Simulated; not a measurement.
# Ge4P4Au4, r2SCAN: a self-consistent calculation at fixed positions

Program: an electronic-structure code (development build), plane waves with its own PAW datasets. The cell is a known structure type with other elements put in, then strained and with its atoms displaced. It was generated, and needn't be a real material.

## Input

Lengths are in Å, energies in eV and positions fractional. Keys for the starting density, mixing and convergence are left out.

```yaml
crystal:
  lattice:
    - [-0.006816, -0.012686, 5.602159]
    - [4.613638, -4.623904, 2.805913]
    - [4.606473, 4.609922, -2.817136]
  atoms:
    - { symbol: Ge, position: [0.753012, 0.172428, 0.181604] }
    - { symbol: Ge, position: [0.063442, 0.162023, 0.804375] }
    - { symbol: Ge, position: [0.744891, 0.799638, 0.831177] }
    - { symbol: Ge, position: [0.398831, 0.845201, 0.172703] }
    - { symbol: P, position: [0.250614, 0.189236, 0.17626] }
    - { symbol: P, position: [0.571159, 0.1722, 0.803885] }
    - { symbol: P, position: [0.25454, 0.83529, 0.813638] }
    - { symbol: P, position: [0.945175, 0.793256, 0.170691] }
    - { symbol: Au, position: [0.428147, 0.208636, 0.519223] }
    - { symbol: Au, position: [0.396973, 0.50212, 0.801964] }
    - { symbol: Au, position: [0.124467, 0.772201, 0.48416] }
    - { symbol: Au, position: [0.091052, 0.503685, 0.189726] }
kpoints:
  mp_grid: { grid: [4, 3, 3], shift: [0.5, 0.5, 0.0] }
magnetization:
  spin_polarized: false
scf:
  occupations: { method: fermi_dirac }
  lower_state_search: "off"
hamiltonian:
  pseudopotentials: { kind: paw }
  xc: r2scan
basis:
  ecutwfc: 500
```

## Result

- Free energy: -72889.6255 eV per cell, -6074.1355 eV per atom (its zero depends on the PAW datasets)
- Energy extrapolated to zero smearing: -72889.5586 eV per cell
- Valence electrons: 152
- k-points at the start of the run: 18
- Spin: not polarised

Electrons near each atom are the smooth valence density's integral over a sphere (radii in Å: Ge 1.40, P 1.39, Au 1.40). The spheres may overlap, only waves up to 11 Å⁻¹ are summed, and the values aren't ionic charges.

| Atom | Electrons |
|---|---|
| Ge 1 | 12.74 |
| Ge 2 | 13.07 |
| Ge 3 | 13.00 |
| Ge 4 | 12.99 |
| P 5 | 5.66 |
| P 6 | 6.53 |
| P 7 | 5.64 |
| P 8 | 6.80 |
| Au 9 | 18.60 |
| Au 10 | 18.32 |
| Au 11 | 18.44 |
| Au 12 | 18.76 |

Long-wave Fourier components of the smooth valence density, as its integral over the cell times exp(-iG·r), in electrons:

| h k l | d, Å | Re | Im |
|---|---|---|---|
| 0 1 0 | 6.530 | 2.95 | 1.65 |
| 0 0 1 | 6.510 | 6.25 | 1.36 |
| 1 1 -1 | 4.797 | -5.49 | -27.6 |
| 1 0 -1 | 4.793 | 4.25 | 29.7 |
| 1 1 0 | 4.782 | 2.62 | 27.7 |
| 1 0 0 | 4.778 | -1.03 | -27.5 |
| 0 1 -1 | 4.611 | -7.78 | 3.16 |
| 0 1 1 | 4.610 | -2.82 | 1.57 |
| 1 2 -1 | 3.328 | -1.98 | 2.31 |
| 1 1 -2 | 3.326 | -1.60 | 7.20 |
| 1 0 -2 | 3.325 | -0.87 | -7.15 |
| 1 -1 -1 | 3.324 | 5.79 | -14.4 |
| 1 2 0 | 3.323 | 4.61 | -15.4 |
| 1 -1 0 | 3.319 | -6.99 | 4.43 |

This state isn't known to be the ground state.
